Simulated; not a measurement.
# I2O2Br2, a composed functional: a self-consistent calculation at fixed positions

Program: an electronic-structure code (development build), plane waves with its own PAW datasets. The cell is a known structure type with other elements put in, at an estimated volume. It was generated, and needn't be a real material.

## Input

Lengths are in Å, energies in eV and positions fractional. Keys for the starting density, mixing and convergence are left out.

```yaml
crystal:
  lattice:
    - [4.176734, 0.0, 0.0]
    - [0.0, 3.619836, 0.0]
    - [0.0, 0.0, 8.302094]
  atoms:
    - { symbol: I, position: [0.0, 0.5, 0.121] }
    - { symbol: I, position: [0.5, 0.0, 0.879] }
    - { symbol: O, position: [0.0, 0.0, 0.97] }
    - { symbol: O, position: [0.5, 0.5, 0.03] }
    - { symbol: Br, position: [0.0, 0.0, 0.345] }
    - { symbol: Br, position: [0.5, 0.5, 0.655] }
kpoints:
  mp_grid: { grid: [4, 5, 2], shift: [0.0, 0.5, 0.0] }
magnetization:
  spin_polarized: false
scf:
  occupations: { method: fermi_dirac }
  lower_state_search: "off"
hamiltonian:
  pseudopotentials: { kind: paw }
  xc:
    exchange: { pbe: { weight: 1.0, kappa: 1.202, mu: 0.1755 } }
    correlation: pbe
basis:
  ecutwfc: 420
```

## Result

- Free energy: -21595.5185 eV per cell, -3599.2531 eV per atom (its zero depends on the PAW datasets)
- Energy extrapolated to zero smearing: -21595.4559 eV per cell
- Valence electrons: 60
- k-points at the start of the run: 18
- Spin: not polarised

Electrons near each atom are the smooth valence density's integral over a sphere (radii in Å: I 1.40, O 0.95, Br 1.40). The spheres may overlap, only waves up to 11 Å⁻¹ are summed, and the values aren't ionic charges.

| Atom | Electrons |
|---|---|
| I 1 | 15.21 |
| I 2 | 15.21 |
| O 3 | 5.66 |
| O 4 | 5.66 |
| Br 5 | 6.16 |
| Br 6 | 6.16 |

Long-wave Fourier components of the smooth valence density, as its integral over the cell times exp(-iG·r), in electrons:

| h k l | d, Å | Re | Im |
|---|---|---|---|
| 0 0 1 | 8.302 | 26.8 | 0.00 |
| 0 0 2 | 4.151 | 7.47 | 0.00 |
| 1 0 1 | 3.731 | 0.00 | -20.7 |
| 1 0 -1 | 3.731 | 0.00 | 20.7 |
| 0 1 1 | 3.318 | 0.00 | 11.1 |
| 0 1 -1 | 3.318 | 0.00 | -11.1 |
| 1 0 2 | 2.944 | 0.00 | -11.3 |
| 1 0 -2 | 2.944 | 0.00 | 11.3 |
| 0 0 3 | 2.767 | -0.33 | 0.00 |
| 1 1 0 | 2.736 | -5.53 | 0.00 |
| 1 -1 0 | 2.736 | -5.53 | 0.00 |
| 0 1 2 | 2.728 | 0.00 | 25.8 |
| 0 1 -2 | 2.728 | 0.00 | -25.8 |
| 1 1 1 | 2.598 | -7.22 | 0.00 |

This state isn't known to be the ground state.
